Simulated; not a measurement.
# Sc2As2, r2SCAN: a self-consistent calculation at fixed positions

Program: an electronic-structure code (development build), plane waves with its own PAW datasets. The cell is strained, with displaced atoms. It was generated, and needn't be a real material.

## Input

Lengths are in Å, energies in eV and positions fractional. Keys for the starting density, mixing and convergence are left out.

```yaml
crystal:
  lattice:
    - [-2.69984, 0.020269, 2.698043]
    - [2.660916, 0.010638, 2.659119]
    - [-0.009631, 5.341535, 0.030908]
  atoms:
    - { symbol: Sc, position: [0.014293, 0.052085, 0.019302] }
    - { symbol: Sc, position: [0.44912, 0.511958, 0.498796] }
    - { symbol: As, position: [0.994355, 0.035066, 0.501714] }
    - { symbol: As, position: [0.503199, 0.495074, 0.99597] }
kpoints:
  mp_grid: { grid: [5, 5, 4], shift: [0.5, 0.5, 0.5] }
magnetization:
  spin_polarized: false
scf:
  occupations: { method: fermi_dirac }
  lower_state_search: "off"
hamiltonian:
  pseudopotentials: { kind: paw }
  xc: r2scan
basis:
  ecutwfc: 500
```

## Result

- Free energy: -14016.2702 eV per cell, -3504.0675 eV per atom (its zero depends on the PAW datasets)
- Energy extrapolated to zero smearing: -14016.2655 eV per cell
- Valence electrons: 52
- k-points at the start of the run: 50
- Spin: not polarised

Electrons near each atom are the smooth valence density's integral over a sphere (radii in Å: Sc 1.40, As 1.40). The spheres may overlap, only waves up to 11 Å⁻¹ are summed, and the values aren't ionic charges.

| Atom | Electrons |
|---|---|
| Sc 1 | 9.68 |
| Sc 2 | 9.66 |
| As 3 | 14.47 |
| As 4 | 14.47 |

Long-wave Fourier components of the smooth valence density, as the integral over the cell of the density times exp(-iG·r), in electrons:

| h k l | d, Å | Re | Im |
|---|---|---|---|
| 0 0 1 | 5.341 | -0.06 | -0.68 |
| 1 0 0 | 3.817 | 0.35 | -2.43 |
| 0 1 0 | 3.762 | -0.65 | -4.77 |
| 1 0 1 | 3.121 | -8.35 | 0.42 |
| 1 0 -1 | 3.090 | -8.12 | 2.20 |
| 0 1 1 | 3.084 | -8.18 | -1.47 |
| 0 1 -1 | 3.067 | -7.72 | 0.24 |
| 1 -1 0 | 2.680 | 29.2 | 5.40 |
| 1 1 0 | 2.678 | 29.2 | -2.54 |
| 0 0 2 | 2.671 | 29.8 | -0.99 |
| 1 1 1 | 2.405 | -0.40 | -1.89 |
| 1 -1 1 | 2.399 | 0.62 | -3.70 |
| 1 -1 -1 | 2.392 | 0.32 | -3.00 |
| 1 1 -1 | 2.383 | 0.05 | -1.26 |

This state isn't known to be the ground state.
